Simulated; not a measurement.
# ScGa3, PBE: a self-consistent calculation at fixed positions

Program: an electronic-structure code (development build), plane waves with its own PAW datasets. The cell is strained, with displaced atoms. It was generated, and needn't be a real material.

## Input

Lengths are in Å, energies in eV and positions fractional. Keys for the starting density, mixing and convergence are left out.

```yaml
crystal:
  lattice:
    - [4.064019, -0.00167, 0.072737]
    - [-0.00167, 4.131779, -0.085658]
    - [0.072737, -0.085658, 4.148259]
  atoms:
    - { symbol: Sc, position: [0.024019, 0.01441, 0.988536] }
    - { symbol: Ga, position: [0.015402, 0.520184, 0.483106] }
    - { symbol: Ga, position: [0.505503, 0.97712, 0.482332] }
    - { symbol: Ga, position: [0.483702, 0.509391, 0.997516] }
kpoints:
  mp_grid: { grid: [5, 4, 4], shift: [0.0, 0.0, 0.5] }
magnetization:
  spin_polarized: false
scf:
  occupations: { method: fermi_dirac }
  lower_state_search: "off"
hamiltonian:
  pseudopotentials: { kind: paw }
  xc: pbe
basis:
  ecutwfc: 420
```

## Result

- Free energy: -13486.7301 eV per cell, -3371.6825 eV per atom (its zero depends on the PAW datasets)
- Energy extrapolated to zero smearing: -13486.7018 eV per cell
- Valence electrons: 50
- k-points at the start of the run: 40
- Spin: not polarised

Electrons near each atom are the smooth valence density's integral over a sphere (radii in Å: Sc 1.40, Ga 1.40). The spheres may overlap, only waves up to 11 Å⁻¹ are summed, and the values aren't ionic charges.

| Atom | Electrons |
|---|---|
| Sc 1 | 9.62 |
| Ga 2 | 12.05 |
| Ga 3 | 12.06 |
| Ga 4 | 12.06 |

Long-wave Fourier components of the smooth valence density, as its integral over the cell times exp(-iG·r), in electrons:

| h k l | d, Å | Re | Im |
|---|---|---|---|
| 0 0 1 | 4.144 | -2.45 | -1.54 |
| 0 1 0 | 4.129 | -2.58 | 2.72 |
| 1 0 0 | 4.062 | -2.64 | -2.91 |
| 0 1 -1 | 2.987 | -3.07 | -2.73 |
| 1 0 1 | 2.954 | -2.77 | -0.97 |
| 1 1 0 | 2.896 | -2.73 | -0.07 |
| 1 -1 0 | 2.895 | -2.80 | 2.36 |
| 0 1 1 | 2.866 | -2.54 | -2.14 |
| 1 0 -1 | 2.851 | -2.86 | -1.61 |
| 1 -1 1 | 2.436 | 28.9 | 2.01 |
| 1 1 -1 | 2.378 | 27.9 | -3.88 |
| 1 1 1 | 2.370 | 28.1 | 0.42 |
| 1 -1 -1 | 2.315 | 27.5 | -2.30 |
| 0 0 2 | 2.072 | 25.2 | 3.88 |

This state isn't known to be the ground state.
